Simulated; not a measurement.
# O4CaGeLi2, PBE: a self-consistent calculation at fixed positions

Program: an electronic-structure code (development build), plane waves with its own PAW datasets. The cell is strained, with displaced atoms. It was generated, and needn't be a real material.

## Input

Lengths are in Å, energies in eV and positions fractional. Keys for the starting density, mixing and convergence are left out.

```yaml
crystal:
  lattice:
    - [-2.555122, 2.660995, 3.389608]
    - [2.605601, -2.63127, 3.405786]
    - [2.525146, 2.601293, -3.366437]
  atoms:
    - { symbol: O, position: [0.349744, 0.343666, 0.386093] }
    - { symbol: O, position: [0.655729, 0.041607, 0.987305] }
    - { symbol: O, position: [0.962589, 0.927236, 0.586989] }
    - { symbol: O, position: [0.048998, 0.656496, 0.999904] }
    - { symbol: Ca, position: [0.500105, 0.480508, 0.971414] }
    - { symbol: Ge, position: [0.019841, 0.001756, 0.001836] }
    - { symbol: Li, position: [0.750538, 0.259307, 0.527568] }
    - { symbol: Li, position: [0.238144, 0.776523, 0.502825] }
kpoints:
  mp_grid: { grid: [4, 5, 5], shift: [0.0, 0.5, 0.5] }
magnetization:
  spin_polarized: false
scf:
  occupations: { method: fermi_dirac }
  lower_state_search: "off"
hamiltonian:
  pseudopotentials: { kind: paw }
  xc: pbe
basis:
  ecutwfc: 420
```

## Result

- Free energy: -8798.6525 eV per cell, -1099.8316 eV per atom (its zero depends on the PAW datasets)
- Energy extrapolated to zero smearing: -8798.6525 eV per cell
- Valence electrons: 54
- k-points at the start of the run: 51
- Spin: not polarised

Electrons near each atom are the smooth valence density's integral over a sphere (radii in Å: O 0.95, Ca 1.40, Ge 1.40, Li 1.40). The spheres may overlap, only waves up to 11 Å⁻¹ are summed, and the values aren't ionic charges.

| Atom | Electrons |
|---|---|
| O 1 | 5.78 |
| O 2 | 5.70 |
| O 3 | 5.76 |
| O 4 | 5.77 |
| Ca 5 | 8.46 |
| Ge 6 | 14.93 |
| Li 7 | 3.44 |
| Li 8 | 3.99 |

Long-wave Fourier components of the smooth valence density, as the integral over the cell of the density times exp(-iG·r), in electrons:

| h k l | d, Å | Re | Im |
|---|---|---|---|
| 1 0 0 | 4.178 | 8.24 | -1.62 |
| 0 1 -1 | 4.142 | 7.77 | -0.05 |
| 0 1 0 | 4.124 | 8.26 | 0.00 |
| 1 0 -1 | 4.065 | 7.99 | 0.53 |
| 1 -1 0 | 3.695 | 15.0 | -3.77 |
| 0 0 1 | 3.652 | 14.7 | 1.15 |
| 1 1 -1 | 3.397 | 6.26 | -1.42 |
| 1 -1 1 | 2.631 | 4.43 | -0.47 |
| 1 -1 -1 | 2.565 | 3.90 | 0.32 |
| 1 1 0 | 2.509 | 16.0 | 13.0 |
| 0 2 -1 | 2.507 | 16.8 | -13.9 |
| 2 0 -1 | 2.495 | 14.2 | -15.2 |
| 1 1 -2 | 2.467 | 17.2 | 11.6 |
| 2 -1 0 | 2.223 | 0.78 | -8.87 |

This state isn't known to be the ground state.
